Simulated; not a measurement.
# Pd12Ta4, a composed functional: a self-consistent calculation at fixed positions

Program: an electronic-structure code (development build), plane waves with its own PAW datasets. The cell is a slab in vacuum. It was generated, and needn't be a real material.

## Input

Lengths are in Å, energies in eV and positions fractional. Keys for the starting density, mixing and convergence are left out.

```yaml
crystal:
  lattice:
    - [4.659568, 0.0, 0.0]
    - [1.428363, -3.518143, 0.0]
    - [0.0, 0.0, 29.54493986]
  atoms:
    - { symbol: Pd, position: [0.566447, 0.210207, 0.28769732] }
    - { symbol: Pd, position: [0.940986, 0.035236, 0.40173943] }
    - { symbol: Pd, position: [0.367443, 0.831687, 0.51196931] }
    - { symbol: Pd, position: [0.756466, 0.646258, 0.62643245] }
    - { symbol: Pd, position: [0.763268, 0.628081, 0.34501405] }
    - { symbol: Pd, position: [0.184771, 0.407459, 0.45963647] }
    - { symbol: Pd, position: [0.570449, 0.219102, 0.57068162] }
    - { symbol: Pd, position: [0.964593, 0.053401, 0.68457076] }
    - { symbol: Ta, position: [0.148994, 0.954142, 0.31563345] }
    - { symbol: Ta, position: [0.549607, 0.73646, 0.42988844] }
    - { symbol: Ta, position: [0.948375, 0.5376, 0.54273918] }
    - { symbol: Ta, position: [0.370407, 0.322069, 0.65843312] }
    - { symbol: Pd, position: [0.358544, 0.334013, 0.37183765] }
    - { symbol: Pd, position: [0.734592, 0.147996, 0.4847491] }
    - { symbol: Pd, position: [0.153266, 0.935345, 0.59795623] }
    - { symbol: Pd, position: [0.534349, 0.773011, 0.71230268] }
kpoints:
  mp_grid: { grid: [4, 5, 1], shift: [0.0, 0.0, 0.0] }
magnetization:
  spin_polarized: false
scf:
  occupations: { method: fermi_dirac, width: 0.1031 }
  lower_state_search: "off"
hamiltonian:
  pseudopotentials: { kind: paw }
  xc: { exchange: { b88: 0.3, slater: 0.7 }, correlation: vwn5 }
efield:
  axis: 3
  dipole_correction: true
basis:
  ecutwfc: 420
```

## Result

- Free energy: -122032.1597 eV per cell, -7627.0100 eV per atom (its zero depends on the PAW datasets)
- Energy extrapolated to zero smearing: -122032.0105 eV per cell
- Valence electrons: 268
- k-points at the start of the run: 11
- Spin: not polarised

Electrons near each atom are the smooth valence density's integral over a sphere (radii in Å: Pd 1.40, Ta 1.40). The spheres may overlap, only waves up to 11 Å⁻¹ are summed, and the values aren't ionic charges.

| Atom | Electrons |
|---|---|
| Pd 1 | 17.37 |
| Pd 2 | 17.77 |
| Pd 3 | 17.88 |
| Pd 4 | 17.77 |
| Pd 5 | 17.73 |
| Pd 6 | 17.87 |
| Pd 7 | 17.80 |
| Pd 8 | 17.54 |
| Ta 9 | 11.18 |
| Ta 10 | 11.50 |
| Ta 11 | 11.42 |
| Ta 12 | 11.33 |
| Pd 13 | 17.78 |
| Pd 14 | 17.91 |
| Pd 15 | 17.76 |
| Pd 16 | 17.39 |

Long-wave Fourier components of the smooth valence density, as the integral over the cell of the density times exp(-iG·r), in electrons:

| h k l | d, Å | Re | Im |
|---|---|---|---|
| 0 0 1 | 29.545 | -185 | 1.21 |
| 0 0 2 | 14.773 | 27.2 | 0.10 |
| 0 0 3 | 9.848 | 52.5 | -2.38 |
| 0 0 4 | 7.386 | -21.7 | 1.86 |
| 0 0 5 | 5.909 | -25.8 | 1.57 |
| 0 0 6 | 4.924 | 19.7 | -2.29 |
| 1 0 0 | 4.317 | -18.0 | 11.6 |
| 1 0 1 | 4.272 | 5.06 | -0.36 |
| 1 0 -1 | 4.272 | 7.57 | -6.90 |
| 0 0 7 | 4.221 | 9.36 | -4.49 |
| 1 0 2 | 4.144 | 10.9 | -10.5 |
| 1 0 -2 | 4.144 | 5.42 | -8.84 |
| 1 0 3 | 3.954 | -2.47 | 5.77 |
| 1 0 -3 | 3.954 | 4.69 | 17.9 |

This state isn't known to be the ground state.
